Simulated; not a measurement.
# Y8F8S8, PBE: a self-consistent calculation at fixed positions

Program: an electronic-structure code (development build), plane waves with its own PAW datasets. The cell is strained, with displaced atoms. It was generated, and needn't be a real material.

## Input

Lengths are in Å, energies in eV and positions fractional. Keys for the starting density, mixing and convergence are left out.

```yaml
crystal:
  lattice:
    - [6.045159, 3.551349, -0.037004]
    - [-1.973862, 3.480005, 0.009599]
    - [-0.09576, -0.009735, 16.34127]
  atoms:
    - { symbol: "Y", position: [0.001039, 0.975713, 0.999763] }
    - { symbol: "Y", position: [0.503239, 0.534972, 0.006101] }
    - { symbol: "Y", position: [0.002437, 0.994979, 0.498487] }
    - { symbol: "Y", position: [0.497925, 0.530227, 0.49676] }
    - { symbol: F, position: [0.002088, 0.037273, 0.234992] }
    - { symbol: F, position: [0.480699, 0.504743, 0.256756] }
    - { symbol: F, position: [0.996249, 0.947423, 0.752821] }
    - { symbol: F, position: [0.504312, 0.474281, 0.739377] }
    - { symbol: "Y", position: [0.175534, 0.472392, 0.238134] }
    - { symbol: "Y", position: [0.665989, 0.005153, 0.262464] }
    - { symbol: "Y", position: [0.339639, 0.014838, 0.736927] }
    - { symbol: "Y", position: [0.808966, 0.524565, 0.74136] }
    - { symbol: F, position: [0.18035, 0.521651, 0.740934] }
    - { symbol: F, position: [0.661473, 0.029769, 0.751372] }
    - { symbol: F, position: [0.330289, 0.990043, 0.235361] }
    - { symbol: F, position: [0.825854, 0.559436, 0.241949] }
    - { symbol: S, position: [0.149717, 0.533364, 0.086949] }
    - { symbol: S, position: [0.673859, 0.012402, 0.090164] }
    - { symbol: S, position: [0.288198, 0.074078, 0.579649] }
    - { symbol: S, position: [0.825187, 0.501835, 0.587658] }
    - { symbol: S, position: [0.164643, 0.51497, 0.419233] }
    - { symbol: S, position: [0.655842, 0.928374, 0.403371] }
    - { symbol: S, position: [0.308873, 0.951298, 0.916642] }
    - { symbol: S, position: [0.829184, 0.501831, 0.909252] }
kpoints:
  mp_grid: { grid: [3, 5, 2], shift: [0.5, 0.0, 0.5] }
magnetization:
  spin_polarized: false
scf:
  occupations: { method: fermi_dirac }
  lower_state_search: "off"
hamiltonian:
  pseudopotentials: { kind: paw }
  xc: pbe
basis:
  ecutwfc: 420
```

## Result

- Free energy: -44517.8799 eV per cell, -1854.9117 eV per atom (its zero depends on the PAW datasets)
- Energy extrapolated to zero smearing: -44517.8796 eV per cell
- Valence electrons: 192
- k-points at the start of the run: 15
- Spin: not polarised

Electrons near each atom are the smooth valence density's integral over a sphere (radii in Å: Y 1.40, F 0.96, S 1.32). The spheres may overlap, only waves up to 11 Å⁻¹ are summed, and the values aren't ionic charges.

| Atom | Electrons |
|---|---|
| Y 1 | 8.95 |
| Y 2 | 8.84 |
| Y 3 | 8.98 |
| Y 4 | 8.88 |
| F 5 | 6.76 |
| F 6 | 6.77 |
| F 7 | 6.74 |
| F 8 | 6.80 |
| Y 9 | 9.00 |
| Y 10 | 8.99 |
| Y 11 | 8.85 |
| Y 12 | 8.98 |
| F 13 | 6.74 |
| F 14 | 6.78 |
| F 15 | 6.77 |
| F 16 | 6.75 |
| S 17 | 5.56 |
| S 18 | 5.45 |
| S 19 | 5.55 |
| S 20 | 5.50 |
| S 21 | 5.48 |
| S 22 | 5.61 |
| S 23 | 5.44 |
| S 24 | 5.42 |

Long-wave Fourier components of the smooth valence density, as its integral over the cell times exp(-iG·r), in electrons:

| h k l | d, Å | Re | Im |
|---|---|---|---|
| 0 0 1 | 16.340 | -0.78 | -1.06 |
| 0 0 2 | 8.170 | -33.6 | -6.41 |
| 1 0 0 | 7.010 | -0.53 | -0.93 |
| 1 0 -1 | 6.467 | 3.43 | 0.36 |
| 1 0 1 | 6.417 | 0.91 | 0.40 |
| 0 0 3 | 5.447 | 0.81 | -1.90 |
| 1 0 -2 | 5.348 | 7.24 | 0.72 |
| 1 0 2 | 5.292 | 0.29 | -4.17 |
| 1 0 -3 | 4.324 | -8.25 | 0.00 |
| 1 0 3 | 4.279 | -3.71 | 6.29 |
| 0 0 4 | 4.085 | 84.0 | 10.1 |
| 0 1 0 | 4.000 | -0.58 | 7.38 |
| 0 1 1 | 3.890 | 2.12 | 1.15 |
| 0 1 -1 | 3.881 | 0.95 | 3.32 |

This state isn't known to be the ground state.
